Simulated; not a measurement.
# S8CdMo6, r2SCAN: a self-consistent calculation at fixed positions

Program: an electronic-structure code (development build), plane waves with its own PAW datasets. The cell is a known structure type with other elements put in, at an estimated volume. It was generated, and needn't be a real material.

## Input

Lengths are in Å, energies in eV and positions fractional. Keys for the starting density, mixing and convergence are left out.

```yaml
crystal:
  lattice:
    - [4.629861, 2.673048, 3.839594]
    - [-4.629861, 2.673048, 3.839594]
    - [0.0, -5.346106, 3.839594]
  atoms:
    - { symbol: S, position: [0.243, 0.243, 0.243] }
    - { symbol: S, position: [0.757, 0.757, 0.757] }
    - { symbol: S, position: [0.3827, 0.1233, 0.7435] }
    - { symbol: S, position: [0.7435, 0.3827, 0.1233] }
    - { symbol: S, position: [0.1233, 0.7435, 0.3827] }
    - { symbol: S, position: [0.6173, 0.8767, 0.2565] }
    - { symbol: S, position: [0.2565, 0.6173, 0.8767] }
    - { symbol: S, position: [0.8767, 0.2565, 0.6173] }
    - { symbol: Cd, position: [0.0, 0.0, 0.0] }
    - { symbol: Mo, position: [0.228, 0.4144, 0.5627] }
    - { symbol: Mo, position: [0.5627, 0.228, 0.4144] }
    - { symbol: Mo, position: [0.4144, 0.5627, 0.228] }
    - { symbol: Mo, position: [0.772, 0.5856, 0.4373] }
    - { symbol: Mo, position: [0.4373, 0.772, 0.5856] }
    - { symbol: Mo, position: [0.5856, 0.4373, 0.772] }
kpoints:
  mp_grid: { grid: [3, 3, 3], shift: [0.0, 0.0, 0.0] }
magnetization:
  spin_polarized: false
scf:
  occupations: { method: fermi_dirac }
  lower_state_search: "off"
hamiltonian:
  pseudopotentials: { kind: paw }
  xc: r2scan
total_charge: -1
basis:
  ecutwfc: 500
```

## Result

- Free energy: -45320.6607 eV per cell, -3021.3774 eV per atom (its zero depends on the PAW datasets)
- Energy extrapolated to zero smearing: -45320.5534 eV per cell
- Valence electrons: 153
- k-points at the start of the run: 6
- Spin: not polarised

Electrons near each atom are the smooth valence density's integral over a sphere (radii in Å: S 1.32, Cd 1.40, Mo 1.40). The spheres may overlap, only waves up to 11 Å⁻¹ are summed, and the values aren't ionic charges.

| Atom | Electrons |
|---|---|
| S 1 | 5.58 |
| S 2 | 5.58 |
| S 3 | 5.53 |
| S 4 | 5.53 |
| S 5 | 5.53 |
| S 6 | 5.53 |
| S 7 | 5.53 |
| S 8 | 5.53 |
| Cd 9 | 18.45 |
| Mo 10 | 12.94 |
| Mo 11 | 12.94 |
| Mo 12 | 12.94 |
| Mo 13 | 12.94 |
| Mo 14 | 12.94 |
| Mo 15 | 12.94 |

Long-wave Fourier components of the smooth valence density, as its integral over the cell times exp(-iG·r), in electrons:

| h k l | d, Å | Re | Im |
|---|---|---|---|
| 0 1 0 | 6.581 | -22.2 | 0.00 |
| 0 0 1 | 6.581 | -22.2 | 0.00 |
| 1 0 0 | 6.581 | -22.2 | 0.00 |
| 0 1 1 | 4.678 | 24.5 | 0.00 |
| 1 1 0 | 4.678 | 24.5 | 0.00 |
| 1 0 1 | 4.678 | 24.5 | 0.00 |
| 0 1 -1 | 4.630 | 23.3 | 0.00 |
| 1 0 -1 | 4.630 | 23.3 | 0.00 |
| 1 -1 0 | 4.630 | 23.3 | 0.00 |
| 1 1 1 | 3.840 | 29.9 | 0.00 |
| 1 1 -1 | 3.787 | 18.8 | 0.00 |
| 1 -1 1 | 3.787 | 18.8 | 0.00 |
| 1 -1 -1 | 3.787 | 18.8 | 0.00 |
| 0 2 0 | 3.291 | 6.57 | 0.00 |

This state isn't known to be the ground state.
